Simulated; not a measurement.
# Ca4C6Li2H2, PBE: a self-consistent calculation at fixed positions

Program: an electronic-structure code (development build), plane waves with its own PAW datasets. The cell is strained, with displaced atoms. It was generated, and needn't be a real material.

## Input

Lengths are in Å, energies in eV and positions fractional. Keys for the starting density, mixing and convergence are left out.

```yaml
crystal:
  lattice:
    - [6.943671, 0.007501, -0.024106]
    - [0.007501, 7.000999, 0.000554]
    - [-0.013254, 0.000304, 3.816774]
  atoms:
    - { symbol: Ca, position: [0.190362, 0.676266, 0.545042] }
    - { symbol: Ca, position: [0.309313, 0.186487, 0.521771] }
    - { symbol: Ca, position: [0.803514, 0.316198, 0.525482] }
    - { symbol: Ca, position: [0.681836, 0.846152, 0.514994] }
    - { symbol: C, position: [0.629338, 0.124228, 0.972414] }
    - { symbol: C, position: [0.873905, 0.650983, 0.019615] }
    - { symbol: C, position: [0.390129, 0.849457, 0.062286] }
    - { symbol: C, position: [0.131195, 0.378719, 0.997187] }
    - { symbol: C, position: [0.984168, 0.489491, 0.00178] }
    - { symbol: C, position: [0.47602, 0.00053, 0.966243] }
    - { symbol: Li, position: [0.02241, 0.015466, 0.006741] }
    - { symbol: Li, position: [0.507222, 0.51041, 0.043898] }
    - { symbol: H, position: [0.003445, 0.007221, 0.47469] }
    - { symbol: H, position: [0.498844, 0.481659, 0.485222] }
kpoints:
  mp_grid: { grid: [3, 3, 5], shift: [0.0, 0.0, 0.5] }
magnetization:
  spin_polarized: false
scf:
  occupations: { method: fermi_dirac }
  lower_state_search: "off"
hamiltonian:
  pseudopotentials: { kind: paw }
  xc: pbe
basis:
  ecutwfc: 420
```

## Result

- Free energy: -9216.2799 eV per cell, -658.3057 eV per atom (its zero depends on the PAW datasets)
- Energy extrapolated to zero smearing: -9216.2795 eV per cell
- Valence electrons: 72
- k-points at the start of the run: 23
- Spin: not polarised

Electrons near each atom are the smooth valence density's integral over a sphere (radii in Å: Ca 1.40, C 1.06, Li 1.40, H 0.66). The spheres may overlap, only waves up to 11 Å⁻¹ are summed, and the values aren't ionic charges.

| Atom | Electrons |
|---|---|
| Ca 1 | 8.48 |
| Ca 2 | 8.53 |
| Ca 3 | 8.52 |
| Ca 4 | 8.52 |
| C 5 | 4.04 |
| C 6 | 4.00 |
| C 7 | 4.24 |
| C 8 | 4.22 |
| C 9 | 4.72 |
| C 10 | 4.76 |
| Li 11 | 2.73 |
| Li 12 | 2.79 |
| H 13 | 0.65 |
| H 14 | 0.66 |

Long-wave Fourier components of the smooth valence density, as its integral over the cell times exp(-iG·r), in electrons:

| h k l | d, Å | Re | Im |
|---|---|---|---|
| 0 1 0 | 7.001 | 0.85 | -0.67 |
| 1 0 0 | 6.944 | -1.02 | -0.23 |
| 1 1 0 | 4.935 | -10.8 | 0.67 |
| 1 -1 0 | 4.925 | -11.7 | 1.59 |
| 0 0 1 | 3.817 | -6.56 | 3.23 |
| 0 2 0 | 3.501 | -5.77 | 0.81 |
| 2 0 0 | 3.472 | -7.71 | -0.42 |
| 1 0 -1 | 3.355 | 0.45 | -0.71 |
| 0 1 1 | 3.351 | 0.33 | 1.55 |
| 0 1 -1 | 3.351 | -2.13 | 0.87 |
| 1 0 1 | 3.335 | 0.92 | 0.36 |
| 1 2 0 | 3.128 | -10.4 | -0.13 |
| 1 -2 0 | 3.123 | 10.0 | 2.16 |
| 2 1 0 | 3.113 | 6.45 | 0.59 |

This state isn't known to be the ground state.
